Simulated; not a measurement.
# Si2Mn2Ce, PBE with spin-orbit coupling: a self-consistent calculation at fixed positions

Program: an electronic-structure code (development build), plane waves with its own PAW datasets. The cell is a known structure type with other elements put in, at an estimated volume. It was generated, and needn't be a real material.

## Input

Lengths are in Å, energies in eV and positions fractional. Keys for the starting density, mixing and convergence are left out.

```yaml
crystal:
  lattice:
    - [0.0, 3.951732, 0.0]
    - [3.951732, 0.0, 0.0]
    - [1.975866, 1.975866, -5.262943]
  atoms:
    - { symbol: Si, position: [0.375, 0.375, 0.25] }
    - { symbol: Si, position: [0.625, 0.625, 0.75] }
    - { symbol: Mn, position: [0.75, 0.25, 0.5] }
    - { symbol: Mn, position: [0.25, 0.75, 0.5] }
    - { symbol: Ce, position: [0.0, 0.0, 0.0] }
kpoints:
  mp_grid: { grid: [5, 5, 4], shift: [0.5, 0.5, 0.0] }
magnetization:
  noncollinear: true
  spin_orbit: true
scf:
  occupations: { method: cold, width: 0.196 }
hamiltonian:
  pseudopotentials: { kind: paw_fr }
  xc: pbe
basis:
  ecutwfc: 420
```

## Result

- Free energy: -15653.4036 eV per cell, -3130.6807 eV per atom (its zero depends on the PAW datasets)
- Energy extrapolated to zero smearing: -15653.3921 eV per cell
- Valence electrons: 50
- k-points at the start of the run: 33
- Spin: spinor wavefunctions, with every site's spin moment under 0.01 μB

Electrons near each atom are the smooth valence density's integral over a sphere (radii in Å: Si 1.40, Mn 1.40, Ce 1.40). The spheres may overlap, only waves up to 11 Å⁻¹ are summed, and the values aren't ionic charges.

| Atom | Electrons |
|---|---|
| Si 1 | 3.75 |
| Si 2 | 3.75 |
| Mn 3 | 14.81 |
| Mn 4 | 14.81 |
| Ce 5 | 9.34 |

Long-wave Fourier components of the smooth valence density, as its integral over the cell times exp(-iG·r), in electrons:

| h k l | d, Å | Re | Im |
|---|---|---|---|
| 0 0 1 | 5.263 | -17.9 | 0.00 |
| 0 1 0 | 3.700 | 3.71 | 0.00 |
| 0 1 1 | 3.700 | 3.71 | 0.00 |
| 1 0 0 | 3.700 | 3.71 | 0.00 |
| 1 0 1 | 3.700 | 3.71 | 0.00 |
| 1 1 1 | 2.794 | -14.2 | 0.00 |
| 1 -1 0 | 2.794 | -14.2 | 0.00 |
| 0 0 2 | 2.631 | 21.0 | 0.00 |
| 0 1 2 | 2.624 | 4.47 | 0.00 |
| 0 1 -1 | 2.624 | 4.47 | 0.00 |
| 1 0 2 | 2.624 | 4.47 | 0.00 |
| 1 0 -1 | 2.624 | 4.47 | 0.00 |
| 1 1 0 | 2.468 | 21.0 | 0.00 |
| 1 1 2 | 2.468 | 21.0 | 0.00 |

A later search on this cell and these settings reached a state 118 meV per atom lower, so the state above isn't the ground state. An open f shell has many self-consistent states, and a run often ends in a higher one.
